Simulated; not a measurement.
# Cu2Sc2O4, r2SCAN +U: a self-consistent calculation at fixed positions

Program: an electronic-structure code (development build), plane waves with its own PAW datasets. The cell matches entry 4000159 of the Crystallography Open Database, at 1.024 times its volume per atom.

## Input

Lengths are in Å, energies in eV and positions fractional. Keys for the starting density, mixing and convergence are left out.

```yaml
crystal:
  lattice:
    - [3.2417729, 0.0, 0.0]
    - [-1.62088645, 2.80745355, 0.0]
    - [0.0, 0.0, 11.49698529]
  atoms:
    - { symbol: Cu, position: [0.3333, 0.6667, 0.25] }
    - { symbol: Cu, position: [0.6666, 0.3333, 0.75] }
    - { symbol: Sc, position: [0.0, 0.0, 0.0] }
    - { symbol: Sc, position: [0.0, 0.0, 0.5] }
    - { symbol: O, position: [0.3333, 0.6667, 0.08945] }
    - { symbol: O, position: [0.6666, 0.3333, 0.58945] }
    - { symbol: O, position: [0.3333, 0.6667, 0.41055] }
    - { symbol: O, position: [0.6667, 0.3334, 0.91055] }
kpoints:
  mp_grid: { grid: [6, 6, 2], shift: [0.0, 0.0, 0.5] }
magnetization:
  spin_polarized: true
scf:
  occupations: { method: gaussian, width: 0.0177 }
hamiltonian:
  pseudopotentials: { kind: paw }
  xc: r2scan
  hubbard:
    projectors: all-electron-ortho-atomic
    sites: [{ species: Cu, l: d, u: 5.96, j: 0.83 }]
basis:
  ecutwfc: 500
```

## Result

- Free energy: -19826.9713 eV per cell, -2478.3714 eV per atom (its zero depends on the PAW datasets)
- Energy extrapolated to zero smearing: -19826.9713 eV per cell
- Valence electrons: 84
- k-points at the start of the run: 36
- Spin: collinear, with every site's spin moment under 0.01 μB

Electrons near each atom are the smooth valence density's integral over a sphere (radii in Å: Cu 1.40, Sc 1.40, O 0.95). The spheres may overlap, only waves up to 11 Å⁻¹ are summed, and the values aren't ionic charges.

| Atom | Electrons |
|---|---|
| Cu 1 | 18.95 |
| Cu 2 | 18.95 |
| Sc 3 | 9.84 |
| Sc 4 | 9.84 |
| O 5 | 5.79 |
| O 6 | 5.79 |
| O 7 | 5.79 |
| O 8 | 5.79 |

Long-wave Fourier components of the smooth valence density, as its integral over the cell times exp(-iG·r), in electrons:

| h k l | d, Å | Re | Im |
|---|---|---|---|
| 0 0 2 | 5.748 | -7.14 | 0.00 |
| 0 0 4 | 2.874 | 29.8 | 0.00 |
| 1 0 0 | 2.808 | -11.0 | -0.01 |
| 1 -1 0 | 2.808 | -11.0 | -0.01 |
| 0 1 0 | 2.808 | -11.0 | 0.00 |
| 1 0 1 | 2.727 | -31.9 | -0.01 |
| 1 0 -1 | 2.727 | 31.9 | 0.01 |
| 1 -1 1 | 2.727 | 31.9 | 0.01 |
| 1 -1 -1 | 2.727 | -31.9 | -0.01 |
| 0 1 1 | 2.727 | 31.9 | 0.00 |
| 0 1 -1 | 2.727 | -32.0 | 0.00 |
| 1 0 2 | 2.523 | 20.6 | 0.01 |
| 1 0 -2 | 2.523 | 20.6 | 0.00 |
| 1 -1 2 | 2.523 | 20.6 | 0.00 |

This state isn't known to be the ground state.
